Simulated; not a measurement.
# Co2As2Se2, a composed functional: a self-consistent calculation at fixed positions

Program: an electronic-structure code (development build), plane waves with its own PAW datasets. The cell is a known structure type with other elements put in, then strained and with its atoms displaced. It was generated, and needn't be a real material.

## Input

Lengths are in Å, energies in eV and positions fractional. Keys for the starting density, mixing and convergence are left out.

```yaml
crystal:
  lattice:
    - [4.664461, 0.036865, -0.015539]
    - [0.044308, 5.653828, 0.102207]
    - [-0.02329, 0.062138, 3.530812]
  atoms:
    - { symbol: Co, position: [0.230347, 0.018302, 0.209383] }
    - { symbol: Co, position: [0.767255, 0.506818, 0.757276] }
    - { symbol: As, position: [0.056507, 0.36941, 0.264658] }
    - { symbol: As, position: [0.946149, 0.864341, 0.740073] }
    - { symbol: Se, position: [0.457921, 0.643637, 0.249629] }
    - { symbol: Se, position: [0.562028, 0.121005, 0.758451] }
kpoints:
  mp_grid: { grid: [3, 2, 4], shift: [0, 0, 0] }
magnetization:
  spin_polarized: false
scf:
  occupations: { method: fermi_dirac }
hamiltonian:
  pseudopotentials: { kind: paw }
  xc: { exchange: pbesol, correlation: pbesol, exx: { coeff: 0.328 } }
basis:
  ecutwfc: 420
```

## Result

The hybrid ran on the mesh above. Its free energy and density were then corrected to a 4×3×5 mesh, by adding the change that a PBEsol run showed between the two meshes.

- Free energy: -30754.8712 eV per cell, -5125.8119 eV per atom (its zero depends on the PAW datasets)
- Valence electrons: 96
- k-points at the start of the run: 14
- Spin: not polarised

Electrons near each atom are the smooth valence density's integral over a sphere (radii in Å: Co 1.39, As 1.40, Se 1.40). The spheres may overlap, only waves up to 11 Å⁻¹ are summed, and the values aren't ionic charges.

| Atom | Electrons |
|---|---|
| Co 1 | 17.37 |
| Co 2 | 17.32 |
| As 3 | 14.40 |
| As 4 | 14.43 |
| Se 5 | 15.28 |
| Se 6 | 15.33 |

Long-wave Fourier components of the smooth valence density, as its integral over the cell times exp(-iG·r), in electrons:

| h k l | d, Å | Re | Im |
|---|---|---|---|
| 0 1 0 | 5.651 | 1.07 | 0.50 |
| 1 0 0 | 4.664 | 1.62 | 1.41 |
| 1 1 0 | 3.626 | -3.05 | -18.2 |
| 1 -1 0 | 3.569 | 1.29 | -15.5 |
| 0 0 1 | 3.529 | 3.05 | 0.44 |
| 0 1 1 | 3.042 | 2.43 | 2.68 |
| 0 1 -1 | 2.946 | 3.98 | -3.57 |
| 1 0 -1 | 2.828 | 35.7 | -2.60 |
| 0 2 0 | 2.825 | 20.3 | -5.36 |
| 1 0 1 | 2.800 | -38.4 | -1.83 |
| 1 -1 -1 | 2.549 | -25.5 | 1.09 |
| 1 1 1 | 2.548 | -26.3 | -5.53 |
| 1 1 -1 | 2.510 | 26.5 | -0.76 |
| 1 -1 1 | 2.472 | 25.0 | -8.89 |

This state isn't known to be the ground state.
